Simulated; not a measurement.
# Se8Mo4, r2SCAN: a self-consistent calculation at fixed positions

Program: an electronic-structure code (development build), plane waves with its own PAW datasets. The cell is strained, with displaced atoms. It was generated, and needn't be a real material.

## Input

Lengths are in Å, energies in eV and positions fractional. Keys for the starting density, mixing and convergence are left out.

```yaml
crystal:
  lattice:
    - [4.787655, 2.607949, -0.017853]
    - [-1.690476, 2.771785, 0.009045]
    - [1.495825, 2.700381, 12.695054]
  atoms:
    - { symbol: Se, position: [0.353794, 0.645701, 0.650736] }
    - { symbol: Se, position: [0.839936, 0.277387, 0.613489] }
    - { symbol: Se, position: [0.310405, 0.935538, 0.120201] }
    - { symbol: Se, position: [0.771906, 0.512315, 0.131534] }
    - { symbol: Se, position: [0.247965, 0.588564, 0.860451] }
    - { symbol: Se, position: [0.740314, 0.100196, 0.878881] }
    - { symbol: Se, position: [0.161252, 0.757805, 0.365975] }
    - { symbol: Se, position: [0.694236, 0.239162, 0.377683] }
    - { symbol: Mo, position: [0.030911, 0.461579, 0.246208] }
    - { symbol: Mo, position: [0.552744, 0.88753, 0.264247] }
    - { symbol: Mo, position: [0.463074, 0.151245, 0.763747] }
    - { symbol: Mo, position: [0.868328, 0.596083, 0.750261] }
kpoints:
  mp_grid: { grid: [4, 6, 2], shift: [0.0, 0.5, 0.5] }
magnetization:
  spin_polarized: false
scf:
  occupations: { method: gaussian, width: 0.0989 }
  lower_state_search: "off"
hamiltonian:
  pseudopotentials: { kind: paw }
  xc: r2scan
basis:
  ecutwfc: 500
```

## Result

- Free energy: -63692.8578 eV per cell, -5307.7381 eV per atom (its zero depends on the PAW datasets)
- Energy extrapolated to zero smearing: -63692.8565 eV per cell
- Valence electrons: 184
- k-points at the start of the run: 24
- Spin: not polarised

Electrons near each atom are the smooth valence density's integral over a sphere (radii in Å: Se 1.40, Mo 1.40). The spheres may overlap, only waves up to 11 Å⁻¹ are summed, and the values aren't ionic charges.

| Atom | Electrons |
|---|---|
| Se 1 | 15.51 |
| Se 2 | 15.43 |
| Se 3 | 15.27 |
| Se 4 | 15.52 |
| Se 5 | 15.72 |
| Se 6 | 15.73 |
| Se 7 | 15.71 |
| Se 8 | 15.66 |
| Mo 9 | 13.49 |
| Mo 10 | 13.32 |
| Mo 11 | 13.80 |
| Mo 12 | 13.43 |

Long-wave Fourier components of the smooth valence density, as the integral over the cell of the density times exp(-iG·r), in electrons:

| h k l | d, Å | Re | Im |
|---|---|---|---|
| 0 0 1 | 12.699 | 0.98 | 0.98 |
| 0 0 2 | 6.350 | -53.6 | 4.31 |
| 1 0 0 | 5.331 | -5.35 | 10.0 |
| 1 0 1 | 5.317 | -5.12 | -9.78 |
| 1 0 -1 | 4.593 | -4.39 | 2.61 |
| 1 0 2 | 4.567 | 4.70 | 2.55 |
| 0 0 3 | 4.233 | -0.34 | -4.14 |
| 1 0 -2 | 3.726 | 4.06 | -0.29 |
| 1 0 3 | 3.703 | -3.95 | 5.14 |
| 0 1 1 | 3.219 | 14.4 | -2.51 |
| 0 1 0 | 3.214 | -12.7 | 3.81 |
| 0 0 4 | 3.175 | -54.2 | -5.54 |
| 0 1 2 | 3.034 | 12.8 | 3.85 |
| 1 0 -3 | 3.028 | 4.10 | -9.28 |

This state isn't known to be the ground state.
